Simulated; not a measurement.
# Ge4Se6, PBE: a self-consistent calculation at fixed positions

Program: an electronic-structure code (development build), plane waves with its own PAW datasets. The cell is a known structure type with other elements put in, at an estimated volume. It was generated, and needn't be a real material.

## Input

Lengths are in Å, energies in eV and positions fractional. Keys for the starting density, mixing and convergence are left out.

```yaml
crystal:
  lattice:
    - [0.0, 6.691884, 0.0]
    - [5.811318, -3.345942, 0.0]
    - [3.802622, 0.0, -6.28631]
  atoms:
    - { symbol: Ge, position: [0.44447, 0.08426, 0.87488] }
    - { symbol: Ge, position: [0.63979, 0.08426, 0.37488] }
    - { symbol: Ge, position: [0.13232, 0.40052, 0.88441] }
    - { symbol: Ge, position: [0.2682, 0.40052, 0.38441] }
    - { symbol: Se, position: [0.0811, 0.99, 0.0162] }
    - { symbol: Se, position: [0.9089, 0.99, 0.5162] }
    - { symbol: Se, position: [0.2453, 0.6756, 0.5001] }
    - { symbol: Se, position: [0.4303, 0.6756, 0.0001] }
    - { symbol: Se, position: [0.7581, 0.3482, 0.9916] }
    - { symbol: Se, position: [0.5901, 0.3482, 0.4916] }
kpoints:
  mp_grid: { grid: [3, 4, 3], shift: [0.5, 0.0, 0.0] }
magnetization:
  spin_polarized: false
scf:
  occupations: { method: fermi_dirac }
  lower_state_search: "off"
hamiltonian:
  pseudopotentials: { kind: paw }
  xc: pbe
basis:
  ecutwfc: 420
```

## Result

- Free energy: -49993.1100 eV per cell, -4999.3110 eV per atom (its zero depends on the PAW datasets)
- Energy extrapolated to zero smearing: -49992.9975 eV per cell
- Valence electrons: 152
- k-points at the start of the run: 19
- Spin: not polarised

Electrons near each atom are the smooth valence density's integral over a sphere (radii in Å: Ge 1.40, Se 1.40). The spheres may overlap, only waves up to 11 Å⁻¹ are summed, and the values aren't ionic charges.

| Atom | Electrons |
|---|---|
| Ge 1 | 13.15 |
| Ge 2 | 13.15 |
| Ge 3 | 13.14 |
| Ge 4 | 13.14 |
| Se 5 | 15.11 |
| Se 6 | 15.11 |
| Se 7 | 15.11 |
| Se 8 | 15.11 |
| Se 9 | 15.12 |
| Se 10 | 15.12 |

Long-wave Fourier components of the smooth valence density, as its integral over the cell times exp(-iG·r), in electrons:

| h k l | d, Å | Re | Im |
|---|---|---|---|
| 1 0 0 | 5.552 | -11.7 | -13.5 |
| 1 -1 0 | 5.552 | -11.7 | 13.5 |
| 0 1 0 | 4.972 | 0.52 | -21.9 |
| 1 0 1 | 4.927 | 9.81 | -2.61 |
| 1 -1 -1 | 4.927 | -9.81 | -2.62 |
| 1 0 -1 | 3.668 | -1.07 | -10.0 |
| 1 -1 1 | 3.668 | 1.07 | -10.0 |
| 0 1 2 | 3.641 | 22.1 | -3.04 |
| 1 1 1 | 3.353 | -1.56 | -56.5 |
| 1 -2 -1 | 3.353 | 1.56 | -56.5 |
| 2 -1 0 | 3.346 | 51.9 | 0.00 |
| 1 0 2 | 3.154 | 11.8 | -15.1 |
| 1 -1 -2 | 3.154 | 11.8 | 15.1 |
| 0 0 2 | 3.143 | 68.9 | 37.2 |

This state isn't known to be the ground state.
